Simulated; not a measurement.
# CrSr15O16, PBE: a self-consistent calculation at fixed positions

Program: an electronic-structure code (development build), plane waves with its own PAW datasets. The cell is a crystal's, with a point defect. It was generated, and needn't be a real material.

## Input

Lengths are in Å, energies in eV and positions fractional. Keys for the starting density, mixing and convergence are left out.

```yaml
crystal:
  lattice:
    - [-5.17244794, 5.17244794, 5.17244794]
    - [5.17244794, -5.17244794, 5.17244794]
    - [5.17244794, 5.17244794, -5.17244794]
  atoms:
    - { symbol: Cr, position: [0.0, 0.0, 0.0], spin: 4.0 }
    - { symbol: Sr, position: [0.0, 0.25, 0.75] }
    - { symbol: Sr, position: [0.0, 0.5, 0.5] }
    - { symbol: Sr, position: [0.0, 0.75, 0.25] }
    - { symbol: Sr, position: [0.25, 0.0, 0.75] }
    - { symbol: Sr, position: [0.25, 0.25, 0.5] }
    - { symbol: Sr, position: [0.25, 0.5, 0.25] }
    - { symbol: Sr, position: [0.25, 0.75, 0.0] }
    - { symbol: Sr, position: [0.5, 0.0, 0.5] }
    - { symbol: Sr, position: [0.5, 0.25, 0.25] }
    - { symbol: Sr, position: [0.5, 0.5, 0.0] }
    - { symbol: Sr, position: [0.5, 0.75, 0.75] }
    - { symbol: Sr, position: [0.75, 0.0, 0.25] }
    - { symbol: Sr, position: [0.75, 0.25, 0.0] }
    - { symbol: Sr, position: [0.75, 0.5, 0.75] }
    - { symbol: Sr, position: [0.75, 0.75, 0.5] }
    - { symbol: O, position: [0.5, 0.5, 0.5] }
    - { symbol: O, position: [0.5, 0.75, 0.25] }
    - { symbol: O, position: [0.5, 0.0, 0.0] }
    - { symbol: O, position: [0.5, 0.25, 0.75] }
    - { symbol: O, position: [0.75, 0.5, 0.25] }
    - { symbol: O, position: [0.75, 0.75, 0.0] }
    - { symbol: O, position: [0.75, 0.0, 0.75] }
    - { symbol: O, position: [0.75, 0.25, 0.5] }
    - { symbol: O, position: [0.0, 0.5, 0.0] }
    - { symbol: O, position: [0.0, 0.75, 0.75] }
    - { symbol: O, position: [0.0, 0.0, 0.5] }
    - { symbol: O, position: [0.0, 0.25, 0.25] }
    - { symbol: O, position: [0.25, 0.5, 0.75] }
    - { symbol: O, position: [0.25, 0.75, 0.5] }
    - { symbol: O, position: [0.25, 0.0, 0.25] }
    - { symbol: O, position: [0.25, 0.25, 0.0] }
kpoints:
  mp_grid: { grid: [3, 3, 3], shift: [0.0, 0.0, 0.0] }
magnetization:
  spin_polarized: true
scf:
  occupations: { method: fermi_dirac, width: 0.0138 }
hamiltonian:
  pseudopotentials: { kind: paw }
  xc: pbe
basis:
  ecutwfc: 420
```

## Result

- Free energy: -65662.7879 eV per cell, -2051.9621 eV per atom (its zero depends on the PAW datasets)
- Energy extrapolated to zero smearing: -65662.7853 eV per cell
- Valence electrons: 260
- k-points at the start of the run: 4
- Spin: collinear

Electrons near each atom are the smooth valence density's integral over a sphere (radii in Å: Cr 1.40, Sr 1.40, O 0.95). The spheres may overlap, only waves up to 11 Å⁻¹ are summed, and the values aren't ionic charges. The spin moments are the program's own, from other spheres that don't overlap.

| Atom | Electrons | Spin moment, μB |
|---|---|---|
| Cr 1 | 12.58 | 3.61 |
| Sr 2 | 8.14 | 0.00 |
| Sr 3 | 8.14 | 0.00 |
| Sr 4 | 8.14 | 0.00 |
| Sr 5 | 8.14 | 0.00 |
| Sr 6 | 8.14 | 0.00 |
| Sr 7 | 8.14 | 0.00 |
| Sr 8 | 8.14 | 0.00 |
| Sr 9 | 8.14 | 0.00 |
| Sr 10 | 8.14 | 0.00 |
| Sr 11 | 8.14 | 0.00 |
| Sr 12 | 8.14 | 0.00 |
| Sr 13 | 8.14 | 0.00 |
| Sr 14 | 8.14 | 0.00 |
| Sr 15 | 8.14 | 0.00 |
| Sr 16 | 8.14 | 0.00 |
| O 17 | 5.62 | 0.00 |
| O 18 | 5.62 | 0.00 |
| O 19 | 5.62 | 0.00 |
| O 20 | 5.62 | 0.00 |
| O 21 | 5.62 | 0.00 |
| O 22 | 5.59 | -0.02 |
| O 23 | 5.59 | -0.02 |
| O 24 | 5.62 | 0.00 |
| O 25 | 5.62 | 0.00 |
| O 26 | 5.59 | -0.02 |
| O 27 | 5.62 | 0.00 |
| O 28 | 5.59 | -0.02 |
| O 29 | 5.62 | 0.00 |
| O 30 | 5.62 | 0.00 |
| O 31 | 5.59 | -0.02 |
| O 32 | 5.59 | -0.02 |

Long-wave Fourier components of the smooth valence density, as its integral over the cell times exp(-iG·r), in electrons:

| h k l | d, Å | Re | Im |
|---|---|---|---|
| 0 0 1 | 7.315 | 4.34 | 0.00 |
| 0 1 0 | 7.315 | 4.34 | 0.00 |
| 0 1 -1 | 7.315 | 4.34 | 0.00 |
| 1 0 0 | 7.315 | 4.34 | 0.00 |
| 1 0 -1 | 7.315 | 4.34 | 0.00 |
| 1 -1 0 | 7.315 | 4.34 | 0.00 |
| 1 1 -1 | 5.172 | 4.43 | 0.00 |
| 1 -1 1 | 5.172 | 4.43 | 0.00 |
| 1 -1 -1 | 5.172 | 4.43 | 0.00 |
| 0 1 1 | 4.223 | 4.66 | 0.00 |
| 0 1 -2 | 4.223 | 4.66 | 0.00 |
| 0 2 -1 | 4.223 | 4.66 | 0.00 |
| 1 0 1 | 4.223 | 4.66 | 0.00 |
| 1 0 -2 | 4.223 | 4.66 | 0.00 |

This state isn't known to be the ground state.
